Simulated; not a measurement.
# GdRe5, PBE: a self-consistent calculation at fixed positions

Program: an electronic-structure code (development build), plane waves with its own PAW datasets. The cell is a known structure type with other elements put in, at an estimated volume. It was generated, and needn't be a real material.

## Input

Lengths are in Å, energies in eV and positions fractional. Keys for the starting density, mixing and convergence are left out.

```yaml
crystal:
  lattice:
    - [2.648295, 4.586977, 0.0]
    - [-2.648295, 4.586977, 0.0]
    - [0.0, 0.0, 4.147339]
  atoms:
    - { symbol: Gd, position: [0.0, 0.0, 0.0] }
    - { symbol: Re, position: [0.5, 0.5, 0.5] }
    - { symbol: Re, position: [0.5, 0.0, 0.5] }
    - { symbol: Re, position: [0.0, 0.5, 0.5] }
    - { symbol: Re, position: [0.3333, 0.3334, 0.0] }
    - { symbol: Re, position: [0.6666, 0.6667, 0.0] }
kpoints:
  mp_grid: { grid: [4, 4, 4], shift: [0.0, 0.0, 0.0] }
magnetization:
  spin_polarized: false
scf:
  occupations: { method: gaussian, width: 0.0542 }
  lower_state_search: "off"
hamiltonian:
  pseudopotentials: { kind: paw }
  xc: pbe
basis:
  ecutwfc: 420
```

## Result

- Free energy: -63663.6606 eV per cell, -10610.6101 eV per atom (its zero depends on the PAW datasets)
- Energy extrapolated to zero smearing: -63663.6406 eV per cell
- Valence electrons: 93
- k-points at the start of the run: 21
- Spin: not polarised

Electrons near each atom are the smooth valence density's integral over a sphere (radii in Å: Gd 1.40, Re 1.40). The spheres may overlap, only waves up to 11 Å⁻¹ are summed, and the values aren't ionic charges.

| Atom | Electrons |
|---|---|
| Gd 1 | 15.99 |
| Re 2 | 14.14 |
| Re 3 | 14.14 |
| Re 4 | 14.14 |
| Re 5 | 14.07 |
| Re 6 | 14.07 |

Long-wave Fourier components of the smooth valence density, as its integral over the cell times exp(-iG·r), in electrons:

| h k l | d, Å | Re | Im |
|---|---|---|---|
| 0 1 0 | 4.587 | -8.90 | 0.00 |
| 1 0 0 | 4.587 | -8.90 | 0.00 |
| 1 1 0 | 4.587 | -8.90 | 0.00 |
| 0 0 1 | 4.147 | 2.39 | 0.00 |
| 0 1 1 | 3.076 | 10.8 | 0.00 |
| 0 1 -1 | 3.076 | 10.8 | 0.00 |
| 1 0 1 | 3.076 | 10.8 | 0.00 |
| 1 0 -1 | 3.076 | 10.8 | 0.00 |
| 1 1 1 | 3.076 | 10.8 | 0.00 |
| 1 1 -1 | 3.076 | 10.8 | 0.00 |
| 1 -1 0 | 2.648 | 16.4 | 0.01 |
| 1 2 0 | 2.648 | 16.4 | 0.00 |
| 2 1 0 | 2.648 | 16.4 | 0.00 |
| 0 2 0 | 2.293 | 19.5 | 0.00 |

This state isn't known to be the ground state.
